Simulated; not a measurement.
# Li18Al8, a composed functional: a self-consistent calculation at fixed positions

Program: an electronic-structure code (development build), plane waves with its own PAW datasets. The cell is strained, with displaced atoms. It was generated, and needn't be a real material.

## Input

Lengths are in Å, energies in eV and positions fractional. Keys for the starting density, mixing and convergence are left out.

```yaml
crystal:
  lattice:
    - [-1.702978, 4.656215, -5.343654]
    - [-8.188737, -2.322817, 5.346264]
    - [1.696244, 4.648702, 5.339265]
  atoms:
    - { symbol: Li, position: [0.421263, 0.546166, 0.343728] }
    - { symbol: Li, position: [0.969955, 0.532363, 0.79931] }
    - { symbol: Li, position: [0.067117, 0.467083, 0.199863] }
    - { symbol: Li, position: [0.505701, 0.427229, 0.651834] }
    - { symbol: Al, position: [0.325643, 0.705912, 0.54015] }
    - { symbol: Al, position: [0.822158, 0.704775, 0.060327] }
    - { symbol: Al, position: [0.180872, 0.310109, 0.998566] }
    - { symbol: Al, position: [0.709069, 0.333104, 0.479771] }
    - { symbol: Li, position: [0.147402, 0.859993, 0.737181] }
    - { symbol: Li, position: [0.649317, 0.824794, 0.245596] }
    - { symbol: Li, position: [0.376538, 0.157818, 0.714383] }
    - { symbol: Li, position: [0.878788, 0.205024, 0.204458] }
    - { symbol: Li, position: [0.443461, 0.111199, 0.151587] }
    - { symbol: Li, position: [0.901692, 0.082342, 0.584121] }
    - { symbol: Li, position: [0.095498, 0.941298, 0.43226] }
    - { symbol: Li, position: [0.56725, 0.927957, 0.904071] }
    - { symbol: Al, position: [0.288145, 0.244935, 0.379355] }
    - { symbol: Al, position: [0.795123, 0.264789, 0.808793] }
    - { symbol: Al, position: [0.190422, 0.770268, 0.184262] }
    - { symbol: Al, position: [0.684522, 0.741296, 0.671951] }
    - { symbol: Li, position: [0.134969, 0.401986, 0.608713] }
    - { symbol: Li, position: [0.591262, 0.348616, 0.10523] }
    - { symbol: Li, position: [0.40717, 0.600488, 0.938827] }
    - { symbol: Li, position: [0.900091, 0.623238, 0.442973] }
    - { symbol: Li, position: [0.008461, 0.999243, 0.995562] }
    - { symbol: Li, position: [0.483936, 0.99322, 0.500478] }
kpoints:
  mp_grid: { grid: [3, 2, 3], shift: [0.5, 0.5, 0.0] }
magnetization:
  spin_polarized: false
scf:
  occupations: { method: fermi_dirac }
  lower_state_search: "off"
hamiltonian:
  pseudopotentials: { kind: paw }
  xc: { exchange: { rpw86: 0.89, pbe: 0.11 }, correlation: pbe }
basis:
  ecutwfc: 420
```

## Result

- Free energy: -8084.9116 eV per cell, -310.9581 eV per atom (its zero depends on the PAW datasets)
- Energy extrapolated to zero smearing: -8084.7975 eV per cell
- Valence electrons: 78
- k-points at the start of the run: 9
- Spin: not polarised

Electrons near each atom are the smooth valence density's integral over a sphere (radii in Å: Li 1.40, Al 1.40). The spheres may overlap, only waves up to 11 Å⁻¹ are summed, and the values aren't ionic charges.

| Atom | Electrons |
|---|---|
| Li 1 | 2.69 |
| Li 2 | 2.60 |
| Li 3 | 2.65 |
| Li 4 | 2.75 |
| Al 5 | 2.00 |
| Al 6 | 1.93 |
| Al 7 | 1.90 |
| Al 8 | 2.01 |
| Li 9 | 2.56 |
| Li 10 | 2.58 |
| Li 11 | 2.66 |
| Li 12 | 2.62 |
| Li 13 | 2.57 |
| Li 14 | 2.50 |
| Li 15 | 2.62 |
| Li 16 | 2.48 |
| Al 17 | 1.94 |
| Al 18 | 1.98 |
| Al 19 | 1.92 |
| Al 20 | 1.89 |
| Li 21 | 2.65 |
| Li 22 | 2.61 |
| Li 23 | 2.58 |
| Li 24 | 2.63 |
| Li 25 | 2.50 |
| Li 26 | 2.58 |

Long-wave Fourier components of the smooth valence density, as its integral over the cell times exp(-iG·r), in electrons:

| h k l | d, Å | Re | Im |
|---|---|---|---|
| 0 1 0 | 9.426 | -1.87 | -1.63 |
| 0 0 1 | 7.155 | -3.47 | -0.28 |
| 1 0 0 | 6.728 | -0.65 | -2.34 |
| 1 -1 0 | 6.666 | -0.49 | -0.21 |
| 0 1 -1 | 5.733 | 0.47 | -0.68 |
| 0 1 1 | 5.666 | 0.37 | -0.02 |
| 1 0 -1 | 5.402 | -0.23 | 1.89 |
| 1 -1 -1 | 5.342 | -1.03 | 2.54 |
| 1 1 0 | 4.757 | -0.47 | 1.24 |
| 0 2 0 | 4.713 | 2.00 | 1.76 |
| 1 -2 0 | 4.692 | 1.28 | -4.22 |
| 1 0 1 | 4.518 | 0.81 | 2.16 |
| 1 -1 1 | 4.516 | 1.27 | 1.82 |
| 1 1 -1 | 4.226 | -1.20 | 0.10 |

This state isn't known to be the ground state.
